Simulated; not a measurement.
# Ag2Ru2Se4, HSE06: a self-consistent calculation at fixed positions

Program: an electronic-structure code (development build), plane waves with its own PAW datasets. The cell is a known structure type with other elements put in, at an estimated volume. It was generated, and needn't be a real material.

## Input

Lengths are in Å, energies in eV and positions fractional. Keys for the starting density, mixing and convergence are left out.

```yaml
crystal:
  lattice:
    - [0.0, 5.9159, 0.0]
    - [5.9159, 0.0, 0.0]
    - [2.95795, 2.95795, -5.372302]
  atoms:
    - { symbol: Ag, position: [0.0, 0.0, 0.0] }
    - { symbol: Ag, position: [0.75, 0.25, 0.5] }
    - { symbol: Ru, position: [0.5, 0.5, 0.0] }
    - { symbol: Ru, position: [0.25, 0.75, 0.5] }
    - { symbol: Se, position: [0.375, 0.4133, 0.75] }
    - { symbol: Se, position: [0.5867, 0.125, 0.25] }
    - { symbol: Se, position: [0.875, 0.8367, 0.75] }
    - { symbol: Se, position: [0.1633, 0.625, 0.25] }
kpoints:
  mp_grid: { grid: [2, 2, 2], shift: [0, 0, 0] }
magnetization:
  spin_polarized: false
scf:
  occupations: { method: methfessel_paxton, width: 0.0682 }
hamiltonian:
  pseudopotentials: { kind: paw }
  xc: hse06
basis:
  ecutwfc: 420
```

## Result

The hybrid ran on the mesh above. Its free energy and density were then corrected to a 4×4×4 mesh, by adding the change that a PBE run showed between the two meshes.

- Free energy: -48830.2954 eV per cell, -6103.7869 eV per atom (its zero depends on the PAW datasets)
- Valence electrons: 134
- k-points at the start of the run: 4
- Spin: not polarised

Electrons near each atom are the smooth valence density's integral over a sphere (radii in Å: Ag 1.40, Ru 1.40, Se 1.40). The spheres may overlap, only waves up to 11 Å⁻¹ are summed, and the values aren't ionic charges.

| Atom | Electrons |
|---|---|
| Ag 1 | 18.08 |
| Ag 2 | 18.08 |
| Ru 3 | 15.30 |
| Ru 4 | 15.30 |
| Se 5 | 15.25 |
| Se 6 | 15.25 |
| Se 7 | 15.25 |
| Se 8 | 15.25 |

Long-wave Fourier components of the smooth valence density, as its integral over the cell times exp(-iG·r), in electrons:

| h k l | d, Å | Re | Im |
|---|---|---|---|
| 0 1 0 | 5.182 | -1.59 | 1.59 |
| 0 1 1 | 5.182 | -1.59 | -1.59 |
| 1 0 0 | 5.182 | -1.59 | -1.59 |
| 1 0 1 | 5.182 | -1.59 | 1.59 |
| 1 1 0 | 3.301 | 47.8 | 44.7 |
| 1 1 2 | 3.301 | 47.8 | -44.7 |
| 1 -1 1 | 3.301 | 47.8 | 44.7 |
| 1 -1 -1 | 3.301 | 47.8 | -44.7 |
| 0 1 2 | 3.064 | 6.80 | -6.80 |
| 0 1 -1 | 3.064 | 6.80 | 6.80 |
| 1 0 2 | 3.064 | 6.80 | 6.80 |
| 1 0 -1 | 3.064 | 6.80 | -6.80 |
| 0 2 1 | 2.958 | 3.58 | 0.00 |
| 2 0 1 | 2.958 | 3.58 | 0.00 |

This state isn't known to be the ground state.
